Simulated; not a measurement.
# Rb3Cd2Sb4, r2SCAN with spin-orbit coupling: a self-consistent calculation at fixed positions

Program: an electronic-structure code (development build), plane waves with its own PAW datasets. The cell is a known structure type with other elements put in, at an estimated volume. It was generated, and needn't be a real material.

## Input

Lengths are in Å, energies in eV and positions fractional. Keys for the starting density, mixing and convergence are left out.

```yaml
crystal:
  lattice:
    - [0.0, 5.027267, 0.0]
    - [9.210252, -2.513633, 0.0]
    - [3.0003, 0.0, -7.346884]
  atoms:
    - { symbol: Rb, position: [0.14194, 0.28388, 0.40969] }
    - { symbol: Rb, position: [0.85806, 0.71612, 0.59031] }
    - { symbol: Rb, position: [0.0, 0.0, 0.0] }
    - { symbol: Cd, position: [0.33167, 0.66334, 0.97174] }
    - { symbol: Cd, position: [0.66833, 0.33666, 0.02826] }
    - { symbol: Sb, position: [0.20771, 0.41542, 0.80346] }
    - { symbol: Sb, position: [0.79229, 0.58458, 0.19654] }
    - { symbol: Sb, position: [0.49775, 0.9955, 0.68486] }
    - { symbol: Sb, position: [0.50225, 0.0045, 0.31514] }
kpoints:
  mp_grid: { grid: [4, 2, 3], shift: [0.0, 0.5, 0.5] }
magnetization:
  noncollinear: true
  spin_orbit: true
scf:
  occupations: { method: gaussian, width: 0.2429 }
hamiltonian:
  pseudopotentials: { kind: paw_fr }
  xc: r2scan
basis:
  ecutwfc: 500
```

## Result

- Free energy: -52298.0044 eV per cell, -5810.8894 eV per atom (its zero depends on the PAW datasets)
- Energy extrapolated to zero smearing: -52297.8970 eV per cell
- Valence electrons: 127
- k-points at the start of the run: 12
- Spin: spinor wavefunctions, with every site's spin moment under 0.01 μB

Electrons near each atom are the smooth valence density's integral over a sphere (radii in Å: Rb 1.40, Cd 1.40, Sb 1.40). The spheres may overlap, only waves up to 11 Å⁻¹ are summed, and the values aren't ionic charges.

| Atom | Electrons |
|---|---|
| Rb 1 | 7.48 |
| Rb 2 | 7.48 |
| Rb 3 | 7.49 |
| Cd 4 | 18.64 |
| Cd 5 | 18.64 |
| Sb 6 | 13.05 |
| Sb 7 | 13.05 |
| Sb 8 | 13.04 |
| Sb 9 | 13.04 |

Long-wave Fourier components of the smooth valence density, as its integral over the cell times exp(-iG·r), in electrons:

| h k l | d, Å | Re | Im |
|---|---|---|---|
| 0 1 0 | 8.527 | -11.2 | 0.00 |
| 0 0 1 | 7.347 | 29.3 | 0.00 |
| 0 1 1 | 7.034 | -28.2 | 0.00 |
| 1 0 0 | 4.822 | -19.8 | 0.00 |
| 1 -1 0 | 4.822 | -19.8 | 0.00 |
| 0 1 -1 | 4.748 | -23.9 | 0.00 |
| 0 2 1 | 4.499 | -17.6 | 0.00 |
| 0 2 0 | 4.263 | 13.5 | 0.00 |
| 1 0 1 | 4.245 | 15.9 | 0.00 |
| 1 -1 -1 | 4.245 | 15.9 | 0.00 |
| 0 1 2 | 3.962 | -3.11 | 0.00 |
| 1 0 -1 | 3.847 | -24.8 | 0.00 |
| 1 -1 1 | 3.847 | -24.8 | 0.00 |
| 1 -2 0 | 3.766 | -9.41 | 0.00 |

This state isn't known to be the ground state.
